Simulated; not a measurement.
# RbAu4As3, a composed functional: a self-consistent calculation at fixed positions

Program: an electronic-structure code (development build), plane waves with its own PAW datasets. The cell is a known structure type with other elements put in, at an estimated volume. It was generated, and needn't be a real material.

## Input

Lengths are in Å, energies in eV and positions fractional. Keys for the starting density, mixing and convergence are left out.

```yaml
crystal:
  lattice:
    - [4.370557, 0.0, 0.0]
    - [0.0, 4.370557, 0.0]
    - [0.0, 0.0, 10.849384]
  atoms:
    - { symbol: Rb, position: [0.0, 0.0, 0.5] }
    - { symbol: Au, position: [0.0, 0.5, 0.15912] }
    - { symbol: Au, position: [0.5, 0.0, 0.15912] }
    - { symbol: Au, position: [0.0, 0.5, 0.84088] }
    - { symbol: Au, position: [0.5, 0.0, 0.84088] }
    - { symbol: As, position: [0.5, 0.5, 0.29233] }
    - { symbol: As, position: [0.5, 0.5, 0.70767] }
    - { symbol: As, position: [0.0, 0.0, 0.0] }
kpoints:
  mp_grid: { grid: [4, 4, 2], shift: [0.5, 0.5, 0.0] }
magnetization:
  spin_polarized: false
scf:
  occupations: { method: gaussian, width: 0.2456 }
  lower_state_search: "off"
hamiltonian:
  pseudopotentials: { kind: paw }
  xc:
    exchange: { pbe: { weight: 1.0, kappa: 0.875, mu: 0.1769 } }
    correlation: lyp
basis:
  ecutwfc: 420
```

## Result

- Free energy: -70018.9620 eV per cell, -8752.3702 eV per atom (its zero depends on the PAW datasets)
- Energy extrapolated to zero smearing: -70018.8663 eV per cell
- Valence electrons: 130
- k-points at the start of the run: 6
- Spin: not polarised

Electrons near each atom are the smooth valence density's integral over a sphere (radii in Å: Rb 1.40, Au 1.40, As 1.40). The spheres may overlap, only waves up to 11 Å⁻¹ are summed, and the values aren't ionic charges.

| Atom | Electrons |
|---|---|
| Rb 1 | 7.44 |
| Au 2 | 17.81 |
| Au 3 | 17.81 |
| Au 4 | 17.81 |
| Au 5 | 17.81 |
| As 6 | 14.01 |
| As 7 | 14.01 |
| As 8 | 13.91 |

Long-wave Fourier components of the smooth valence density, as its integral over the cell times exp(-iG·r), in electrons:

| h k l | d, Å | Re | Im |
|---|---|---|---|
| 0 0 1 | 10.849 | 38.0 | 0.00 |
| 0 0 2 | 5.425 | -29.8 | 0.00 |
| 0 1 0 | 4.371 | -6.32 | 0.00 |
| 1 0 0 | 4.371 | -6.32 | 0.00 |
| 0 1 1 | 4.054 | 12.4 | 0.00 |
| 0 1 -1 | 4.054 | 12.4 | 0.00 |
| 1 0 1 | 4.054 | 12.4 | 0.00 |
| 1 0 -1 | 4.054 | 12.4 | 0.00 |
| 0 0 3 | 3.616 | -31.1 | 0.00 |
| 0 1 2 | 3.403 | 34.1 | 0.00 |
| 0 1 -2 | 3.403 | 34.1 | 0.00 |
| 1 0 2 | 3.403 | 34.1 | 0.00 |
| 1 0 -2 | 3.403 | 34.1 | 0.00 |
| 1 1 0 | 3.091 | -13.0 | 0.00 |

This state isn't known to be the ground state.
